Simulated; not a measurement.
# KBiMo2Cl6, PBE: a self-consistent calculation at fixed positions

Program: an electronic-structure code (development build), plane waves with its own PAW datasets. The cell is a known structure type with other elements put in, then strained and with its atoms displaced. It was generated, and needn't be a real material.

## Input

Lengths are in Å, energies in eV and positions fractional. Keys for the starting density, mixing and convergence are left out.

```yaml
crystal:
  lattice:
    - [-0.075451, 5.208651, 5.218858]
    - [5.303202, 0.01425, 5.129156]
    - [5.323699, 5.139446, -0.006247]
  atoms:
    - { symbol: K, position: [0.031165, 0.992328, 0.007599] }
    - { symbol: Bi, position: [0.507372, 0.455159, 0.537325] }
    - { symbol: Mo, position: [0.216912, 0.285322, 0.245289] }
    - { symbol: Mo, position: [0.760269, 0.749479, 0.758145] }
    - { symbol: Cl, position: [0.782109, 0.255817, 0.201707] }
    - { symbol: Cl, position: [0.193076, 0.770816, 0.321081] }
    - { symbol: Cl, position: [0.256066, 0.752746, 0.740845] }
    - { symbol: Cl, position: [0.756273, 0.249359, 0.731313] }
    - { symbol: Cl, position: [0.274044, 0.250614, 0.744249] }
    - { symbol: Cl, position: [0.739206, 0.746821, 0.225989] }
kpoints:
  mp_grid: { grid: [3, 3, 3], shift: [0.0, 0.0, 0.5] }
magnetization:
  spin_polarized: false
scf:
  occupations: { method: fermi_dirac }
  lower_state_search: "off"
hamiltonian:
  pseudopotentials: { kind: paw }
  xc: pbe
basis:
  ecutwfc: 420
```

## Result

- Free energy: -30314.7052 eV per cell, -3031.4705 eV per atom (its zero depends on the PAW datasets)
- Energy extrapolated to zero smearing: -30314.1207 eV per cell
- Valence electrons: 94
- k-points at the start of the run: 14
- Spin: not polarised

Electrons near each atom are the smooth valence density's integral over a sphere (radii in Å: K 1.40, Bi 1.40, Mo 1.40, Cl 1.28). The spheres may overlap, only waves up to 11 Å⁻¹ are summed, and the values aren't ionic charges.

| Atom | Electrons |
|---|---|
| K 1 | 8.16 |
| Bi 2 | 12.92 |
| Mo 3 | 12.05 |
| Mo 4 | 12.04 |
| Cl 5 | 6.20 |
| Cl 6 | 6.22 |
| Cl 7 | 6.18 |
| Cl 8 | 6.32 |
| Cl 9 | 6.37 |
| Cl 10 | 6.19 |

Long-wave Fourier components of the smooth valence density, as its integral over the cell times exp(-iG·r), in electrons:

| h k l | d, Å | Re | Im |
|---|---|---|---|
| 1 0 0 | 6.129 | 0.32 | -0.32 |
| 0 0 1 | 6.021 | -4.61 | 3.15 |
| 1 1 1 | 6.014 | -9.93 | -1.40 |
| 0 1 0 | 5.990 | -6.33 | -2.65 |
| 0 1 1 | 5.350 | 7.24 | 0.20 |
| 1 1 0 | 5.176 | 7.20 | 2.27 |
| 1 0 1 | 5.166 | 7.39 | -4.89 |
| 1 0 -1 | 3.754 | 23.8 | 8.89 |
| 1 -1 0 | 3.736 | 23.9 | -2.84 |
| 1 1 2 | 3.698 | 25.2 | -3.32 |
| 1 2 1 | 3.687 | 23.9 | -2.95 |
| 2 1 1 | 3.686 | 24.2 | -4.05 |
| 0 1 -1 | 3.628 | 23.0 | 1.43 |
| 1 -1 -1 | 3.236 | -4.49 | 1.04 |

This state isn't known to be the ground state.
